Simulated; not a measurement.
# Ni6C2, HSE06: a self-consistent calculation at fixed positions

Program: an electronic-structure code (development build), plane waves with its own PAW datasets. The cell matches entry 1528750 of the Crystallography Open Database, at 0.981 times its volume per atom.

## Input

Lengths are in Å, energies in eV and positions fractional. Keys for the starting density, mixing and convergence are left out.

```yaml
crystal:
  lattice:
    - [4.524068, 0.0, 0.0]
    - [-2.262034, 3.917964, 0.0]
    - [-2.262034, 1.305988, 4.279303]
  atoms:
    - { symbol: Ni, position: [0.5833, 0.75, 0.75] }
    - { symbol: Ni, position: [0.25, 0.0833, 0.75] }
    - { symbol: Ni, position: [0.9167, 0.4167, 0.75] }
    - { symbol: Ni, position: [0.4167, 0.25, 0.25] }
    - { symbol: Ni, position: [0.75, 0.9167, 0.25] }
    - { symbol: Ni, position: [0.0833, 0.5833, 0.25] }
    - { symbol: C, position: [0.0, 0.0, 0.0] }
    - { symbol: C, position: [0.5, 0.5, 0.5] }
kpoints:
  mp_grid: { grid: [3, 3, 3], shift: [0, 0, 0] }
magnetization:
  spin_polarized: false
scf:
  occupations: { method: fermi_dirac, width: 0.018 }
hamiltonian:
  pseudopotentials: { kind: paw }
  xc: hse06
basis:
  ecutwfc: 420
```

## Result

The hybrid ran on the mesh above. Its free energy and density were then corrected to a 5×5×4 mesh, by adding the change that a PBE run showed between the two meshes.

- Free energy: -35526.6851 eV per cell, -4440.8356 eV per atom (its zero depends on the PAW datasets)
- Valence electrons: 116
- k-points at the start of the run: 6
- Spin: not polarised

Electrons near each atom are the smooth valence density's integral over a sphere (radii in Å: Ni 1.38, C 1.06). The spheres may overlap, only waves up to 11 Å⁻¹ are summed, and the values aren't ionic charges.

| Atom | Electrons |
|---|---|
| Ni 1 | 18.47 |
| Ni 2 | 18.47 |
| Ni 3 | 18.47 |
| Ni 4 | 18.47 |
| Ni 5 | 18.47 |
| Ni 6 | 18.47 |
| C 7 | 4.35 |
| C 8 | 4.35 |

Long-wave Fourier components of the smooth valence density, as its integral over the cell times exp(-iG·r), in electrons:

| h k l | d, Å | Re | Im |
|---|---|---|---|
| 0 1 1 | 3.344 | 5.10 | 0.00 |
| 1 0 -1 | 3.344 | 5.10 | 0.00 |
| 1 -1 0 | 3.344 | 5.10 | 0.00 |
| 1 0 1 | 2.483 | 3.46 | 0.00 |
| 1 -1 -2 | 2.483 | 3.46 | 0.00 |
| 0 1 -1 | 2.483 | 3.46 | 0.00 |
| 1 1 0 | 2.262 | -31.5 | 0.00 |
| 1 -2 -1 | 2.262 | -31.5 | 0.00 |
| 2 -1 -1 | 2.262 | -31.5 | 0.00 |
| 0 0 2 | 2.140 | -63.8 | 0.00 |
| 1 1 1 | 2.000 | 54.6 | 0.00 |
| 1 -2 -2 | 2.000 | -54.6 | 0.00 |
| 2 -1 0 | 2.000 | -54.6 | 0.00 |
| 2 -1 -2 | 2.000 | 54.6 | 0.00 |

This state isn't known to be the ground state.
